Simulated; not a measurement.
# NH3, PBE: a self-consistent calculation at fixed positions

Program: an electronic-structure code (development build), plane waves with its own PAW datasets. The system is an isolated atom, molecule or cluster in a periodic box.

## Input

Lengths are in Å, energies in eV and positions fractional. Keys for the starting density, mixing and convergence are left out.

```yaml
crystal:
  lattice:
    - [9.401109, 0.0, 0.0]
    - [0.0, 8.813994, 0.0]
    - [0.0, 0.0, 9.462253]
  atoms:
    - { symbol: "N", position: [0.459366091, 0.476538307, 0.519750611] }
    - { symbol: H, position: [0.426376835, 0.545221504, 0.42362166] }
    - { symbol: H, position: [0.573623165, 0.454778496, 0.486022501] }
    - { symbol: H, position: [0.438960082, 0.500537153, 0.57637834] }
kpoints:
  mp_grid: { grid: [1, 1, 1], shift: [0.0, 0.0, 0.0] }
magnetization:
  spin_polarized: false
scf:
  occupations: { method: fermi_dirac }
  lower_state_search: "off"
hamiltonian:
  pseudopotentials: { kind: paw }
  xc: pbe
basis:
  ecutwfc: 420
```

## Result

- Free energy: -421.7538 eV per cell, -105.4384 eV per atom (its zero depends on the PAW datasets)
- Energy extrapolated to zero smearing: -421.7538 eV per cell
- Valence electrons: 8
- k-points at the start of the run: 1
- Spin: not polarised

Electrons near each atom are the smooth valence density's integral over a sphere (radii in Å: N 1.02, H 0.66). The spheres may overlap, only waves up to 11 Å⁻¹ are summed, and the values aren't ionic charges.

| Atom | Electrons |
|---|---|
| N 1 | 5.62 |
| H 2 | 0.77 |
| H 3 | 0.76 |
| H 4 | 2.12 |

Long-wave Fourier components of the smooth valence density, as its integral over the cell times exp(-iG·r), in electrons:

| h k l | d, Å | Re | Im |
|---|---|---|---|
| 0 0 1 | 9.462 | -7.46 | 0.57 |
| 1 0 0 | 9.401 | -7.25 | -1.66 |
| 0 1 0 | 8.814 | -7.42 | -0.82 |
| 1 0 1 | 6.669 | 6.91 | 0.97 |
| 1 0 -1 | 6.669 | 6.64 | 2.07 |
| 0 1 1 | 6.449 | 7.09 | 0.24 |
| 0 1 -1 | 6.449 | 6.77 | 1.34 |
| 1 1 0 | 6.430 | 6.66 | 2.28 |
| 1 -1 0 | 6.430 | 6.82 | 0.80 |
| 1 1 1 | 5.318 | -6.49 | -1.67 |
| 1 1 -1 | 5.318 | -5.95 | -2.60 |
| 1 -1 1 | 5.318 | -6.37 | -0.11 |
| 1 -1 -1 | 5.318 | -6.39 | -1.29 |
| 0 0 2 | 4.731 | 6.07 | -1.02 |

This state isn't known to be the ground state.
